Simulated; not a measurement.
# Al3Cu6Mn3, PBEsol: a self-consistent calculation at fixed positions

Program: an electronic-structure code (development build), plane waves with its own PAW datasets. The cell is a slab in vacuum. It was generated, and needn't be a real material.

## Input

Lengths are in Å, energies in eV and positions fractional. Keys for the starting density, mixing and convergence are left out.

```yaml
crystal:
  lattice:
    - [4.14291, 0.0, 0.0]
    - [1.880524, 3.721802, 0.0]
    - [0.0, 0.0, 21.690774]
  atoms:
    - { symbol: Al, position: [0.033141, 0.048403, 0.010018] }
    - { symbol: Al, position: [0.407972, 0.396392, 0.179307] }
    - { symbol: Al, position: [0.833322, 0.692201, 0.342008] }
    - { symbol: Cu, position: [0.434439, 0.376771, 0.059099] }
    - { symbol: Cu, position: [0.80657, 0.7306, 0.240588] }
    - { symbol: Cu, position: [0.119631, 0.09528, 0.382697] }
    - { symbol: Cu, position: [0.082848, 0.982843, 0.137712] }
    - { symbol: Cu, position: [0.398116, 0.403124, 0.290202] }
    - { symbol: Cu, position: [0.83194, 0.763327, 0.473146] }
    - { symbol: Mn, position: [0.738661, 0.768324, 0.100171] }
    - { symbol: Mn, position: [0.111244, 0.02409, 0.265338] }
    - { symbol: Mn, position: [0.46372, 0.479088, 0.418405] }
kpoints:
  mp_grid: { grid: [5, 5, 1], shift: [0.5, 0.5, 0.0] }
magnetization:
  spin_polarized: false
scf:
  occupations: { method: fermi_dirac }
  lower_state_search: "off"
hamiltonian:
  pseudopotentials: { kind: paw }
  xc: pbesol
basis:
  ecutwfc: 420
```

## Result

- Free energy: -52703.0549 eV per cell, -4391.9212 eV per atom (its zero depends on the PAW datasets)
- Energy extrapolated to zero smearing: -52702.6840 eV per cell
- Valence electrons: 168
- k-points at the start of the run: 13
- Spin: not polarised

Electrons near each atom are the smooth valence density's integral over a sphere (radii in Å: Al 1.40, Cu 1.40, Mn 1.40). The spheres may overlap, only waves up to 11 Å⁻¹ are summed, and the values aren't ionic charges.

| Atom | Electrons |
|---|---|
| Al 1 | 1.75 |
| Al 2 | 2.16 |
| Al 3 | 2.38 |
| Cu 4 | 18.58 |
| Cu 5 | 18.95 |
| Cu 6 | 18.65 |
| Cu 7 | 18.81 |
| Cu 8 | 18.90 |
| Cu 9 | 18.13 |
| Mn 10 | 14.52 |
| Mn 11 | 14.69 |
| Mn 12 | 14.27 |

Long-wave Fourier components of the smooth valence density, as its integral over the cell times exp(-iG·r), in electrons:

| h k l | d, Å | Re | Im |
|---|---|---|---|
| 0 0 1 | 21.691 | -6.18 | -110 |
| 0 0 2 | 10.845 | -7.03 | 1.93 |
| 0 0 3 | 7.230 | -1.79 | -32.0 |
| 0 0 4 | 5.423 | 3.14 | -9.36 |
| 0 0 5 | 4.338 | -24.4 | -41.3 |
| 0 1 0 | 3.722 | 4.96 | 12.5 |
| 1 0 0 | 3.698 | 8.71 | -4.28 |
| 0 1 1 | 3.668 | 7.96 | -13.1 |
| 0 1 -1 | 3.668 | -2.90 | 2.99 |
| 1 0 1 | 3.645 | -18.0 | -11.8 |
| 1 0 -1 | 3.645 | 0.44 | 8.36 |
| 0 0 6 | 3.615 | -42.0 | 22.8 |
| 1 1 0 | 3.540 | 7.35 | 16.6 |
| 0 1 2 | 3.520 | 4.81 | -7.14 |

This state isn't known to be the ground state.
